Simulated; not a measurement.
# Sb2Se2I2, PBE: a self-consistent calculation at fixed positions

Program: an electronic-structure code (development build), plane waves with its own PAW datasets. The cell is a known structure type with other elements put in, at an estimated volume. It was generated, and needn't be a real material.

## Input

Lengths are in Å, energies in eV and positions fractional. Keys for the starting density, mixing and convergence are left out.

```yaml
crystal:
  lattice:
    - [7.493657, 0.0, 0.0]
    - [0.404994, 5.904942, 3.891792]
    - [-1.166278, -1.005477, 3.891792]
  atoms:
    - { symbol: Sb, position: [0.75337, 0.51507, 0.61913] }
    - { symbol: Sb, position: [0.24663, 0.48493, 0.38087] }
    - { symbol: Se, position: [0.09445, 0.25352, 0.92048] }
    - { symbol: Se, position: [0.90555, 0.74648, 0.07952] }
    - { symbol: I, position: [0.63647, 0.20036, 0.21804] }
    - { symbol: I, position: [0.36353, 0.79964, 0.78196] }
kpoints:
  mp_grid: { grid: [3, 3, 5], shift: [0.0, 0.5, 0.0] }
magnetization:
  spin_polarized: false
scf:
  occupations: { method: fermi_dirac, width: 0.0836 }
  lower_state_search: "off"
hamiltonian:
  pseudopotentials: { kind: paw }
  xc: pbe
basis:
  ecutwfc: 420
```

## Result

- Free energy: -38934.5926 eV per cell, -6489.0988 eV per atom (its zero depends on the PAW datasets)
- Energy extrapolated to zero smearing: -38934.5924 eV per cell
- Valence electrons: 96
- k-points at the start of the run: 23
- Spin: not polarised

Electrons near each atom are the smooth valence density's integral over a sphere (radii in Å: Sb 1.40, Se 1.40, I 1.40). The spheres may overlap, only waves up to 11 Å⁻¹ are summed, and the values aren't ionic charges.

| Atom | Electrons |
|---|---|
| Sb 1 | 12.78 |
| Sb 2 | 12.78 |
| Se 3 | 14.81 |
| Se 4 | 14.81 |
| I 5 | 15.04 |
| I 6 | 15.04 |

Long-wave Fourier components of the smooth valence density, as the integral over the cell of the density times exp(-iG·r), in electrons:

| h k l | d, Å | Re | Im |
|---|---|---|---|
| 1 0 0 | 7.114 | 5.07 | 0.00 |
| 0 1 0 | 6.691 | -17.4 | 0.00 |
| 1 1 0 | 5.291 | -4.18 | 0.00 |
| 1 -1 0 | 4.542 | -8.32 | 0.00 |
| 1 0 -1 | 3.892 | 4.12 | 0.00 |
| 0 1 1 | 3.892 | 4.12 | 0.00 |
| 0 0 1 | 3.803 | 11.3 | 0.00 |
| 1 -1 -1 | 3.800 | 11.3 | 0.00 |
| 2 0 0 | 3.557 | -14.1 | 0.00 |
| 2 1 0 | 3.359 | -24.7 | 0.00 |
| 0 2 0 | 3.345 | -22.3 | 0.00 |
| 1 2 0 | 3.221 | 6.64 | 0.00 |
| 1 1 1 | 3.126 | 30.9 | 0.00 |
| 2 0 -1 | 3.125 | 30.8 | 0.00 |

This state isn't known to be the ground state.
